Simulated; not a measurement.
# Ti2Si2Gd2, PBE0: a self-consistent calculation at fixed positions

Program: an electronic-structure code (development build), plane waves with its own PAW datasets. The cell is a known structure type with other elements put in, at an estimated volume. It was generated, and needn't be a real material.

## Input

Lengths are in Å, energies in eV and positions fractional. Keys for the starting density, mixing and convergence are left out.

```yaml
crystal:
  lattice:
    - [4.20959473, 0.0, 0.0]
    - [0.0, 4.20959473, 0.0]
    - [0.0, 0.0, 6.64375526]
  atoms:
    - { symbol: Ti, position: [0.75, 0.25, 0.0], spin: 0.7 }
    - { symbol: Ti, position: [0.25, 0.75, 0.0], spin: 0.7 }
    - { symbol: Si, position: [0.25, 0.25, 0.175] }
    - { symbol: Si, position: [0.75, 0.75, 0.825] }
    - { symbol: Gd, position: [0.25, 0.25, 0.679], spin: 4.9 }
    - { symbol: Gd, position: [0.75, 0.75, 0.321], spin: 4.9 }
  symmetry: { detect: false, time_reversal: true }
kpoints:
  mp_grid: { grid: [3, 3, 2], shift: [0, 0, 0] }
magnetization:
  spin_polarized: true
scf:
  occupations: { method: methfessel_paxton, width: 0.0291 }
hamiltonian:
  pseudopotentials: { kind: paw }
  xc: pbe0
basis:
  ecutwfc: 420
```

## Result

The hybrid ran on the mesh above. Its free energy and density were then corrected to a 4×4×3 mesh, by adding the change that a PBE run showed between the two meshes.

- Free energy: -24939.8220 eV per cell, -4156.6370 eV per atom (its zero depends on the PAW datasets)
- Valence electrons: 68
- k-points at the start of the run: 10
- Spin: collinear
- Total spin moment of the cell: about 15.9 μB

Electrons near each atom are the smooth valence density's integral over a sphere (radii in Å: Ti 1.40, Si 1.40, Gd 1.40). The spheres may overlap, only waves up to 11 Å⁻¹ are summed, and the values aren't ionic charges. The spin moments are the program's own, from other spheres that don't overlap.

| Atom | Electrons | Spin moment, μB |
|---|---|---|
| Ti 1 | 11.42 | 0.26 |
| Ti 2 | 11.42 | 0.26 |
| Si 3 | 3.84 | -0.04 |
| Si 4 | 3.84 | -0.04 |
| Gd 5 | 15.75 | 7.24 |
| Gd 6 | 15.75 | 7.24 |

Long-wave Fourier components of the smooth valence density, as its integral over the cell times exp(-iG·r), in electrons:

| h k l | d, Å | Re | Im |
|---|---|---|---|
| 0 0 1 | 6.644 | 10.8 | 0.00 |
| 0 1 1 | 3.556 | 18.4 | 0.00 |
| 0 1 -1 | 3.556 | -18.4 | 0.00 |
| 1 0 1 | 3.556 | 18.4 | 0.00 |
| 1 0 -1 | 3.556 | -18.4 | 0.00 |
| 0 0 2 | 3.322 | -0.12 | 0.00 |
| 1 1 0 | 2.977 | -8.32 | 0.00 |
| 1 -1 0 | 2.977 | 8.27 | 0.00 |
| 1 1 1 | 2.716 | 20.7 | 0.00 |
| 1 1 -1 | 2.716 | 20.7 | 0.00 |
| 1 -1 1 | 2.716 | -20.7 | 0.00 |
| 1 -1 -1 | 2.716 | -20.7 | 0.00 |
| 0 1 2 | 2.608 | -15.3 | 0.00 |
| 0 1 -2 | 2.608 | 15.3 | 0.00 |

A later search on this cell and these settings reached a state 2.1 meV per atom lower, so the state above isn't the ground state.
